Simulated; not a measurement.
# TbCd2ClO4, a composed functional: a self-consistent calculation at fixed positions

Program: an electronic-structure code (development build), plane waves with its own PAW datasets. The cell is a known structure type with other elements put in, at an estimated volume. It was generated, and needn't be a real material.

## Input

Lengths are in Å, energies in eV and positions fractional. Keys for the starting density, mixing and convergence are left out.

```yaml
crystal:
  lattice:
    - [3.753459, 0.0, 0.0]
    - [0.0, 3.753459, 0.0]
    - [0.0, 0.0, 8.660558]
  atoms:
    - { symbol: Tb, position: [0.0, 0.0, 0.0] }
    - { symbol: Cd, position: [0.5, 0.5, 0.7182] }
    - { symbol: Cd, position: [0.5, 0.5, 0.2818] }
    - { symbol: Cl, position: [0.0, 0.0, 0.5] }
    - { symbol: O, position: [0.5, 0.0, 0.842] }
    - { symbol: O, position: [0.0, 0.5, 0.842] }
    - { symbol: O, position: [0.5, 0.0, 0.158] }
    - { symbol: O, position: [0.0, 0.5, 0.158] }
kpoints:
  mp_grid: { grid: [5, 5, 2], shift: [0.5, 0.5, 0.0] }
magnetization:
  spin_polarized: false
scf:
  occupations: { method: fermi_dirac }
  lower_state_search: standard
hamiltonian:
  pseudopotentials: { kind: paw }
  xc: { exchange: r2scan, correlation: pbe }
basis:
  ecutwfc: 500
```

## Result

- Free energy: -29846.0297 eV per cell, -3730.7537 eV per atom (its zero depends on the PAW datasets)
- Energy extrapolated to zero smearing: -29845.9356 eV per cell
- Valence electrons: 90
- k-points at the start of the run: 26 (the crystal's symmetry wasn't imposed)
- Spin: not polarised

Electrons near each atom are the smooth valence density's integral over a sphere (radii in Å: Tb 1.40, Cd 1.40, Cl 1.28, O 0.95). The spheres may overlap, only waves up to 11 Å⁻¹ are summed, and the values aren't ionic charges.

| Atom | Electrons |
|---|---|
| Tb 1 | 16.86 |
| Cd 2 | 18.73 |
| Cd 3 | 18.73 |
| Cl 4 | 6.18 |
| O 5 | 5.66 |
| O 6 | 5.66 |
| O 7 | 5.66 |
| O 8 | 5.66 |

Long-wave Fourier components of the smooth valence density, as its integral over the cell times exp(-iG·r), in electrons:

| h k l | d, Å | Re | Im |
|---|---|---|---|
| 0 0 1 | 8.661 | 16.4 | 0.00 |
| 0 0 2 | 4.330 | -18.9 | 0.00 |
| 0 1 0 | 3.753 | -12.3 | 0.00 |
| 1 0 0 | 3.753 | -12.3 | 0.00 |
| 0 1 1 | 3.444 | 14.2 | 0.00 |
| 0 1 -1 | 3.444 | 14.2 | 0.00 |
| 1 0 1 | 3.444 | 14.3 | 0.00 |
| 1 0 -1 | 3.444 | 14.3 | 0.00 |
| 0 0 3 | 2.887 | 5.29 | 0.00 |
| 0 1 2 | 2.836 | 38.1 | 0.00 |
| 0 1 -2 | 2.836 | 38.1 | 0.00 |
| 1 0 2 | 2.836 | 38.1 | 0.00 |
| 1 0 -2 | 2.836 | 38.1 | 0.00 |
| 1 1 0 | 2.654 | 21.3 | 0.00 |

This state isn't known to be the ground state.
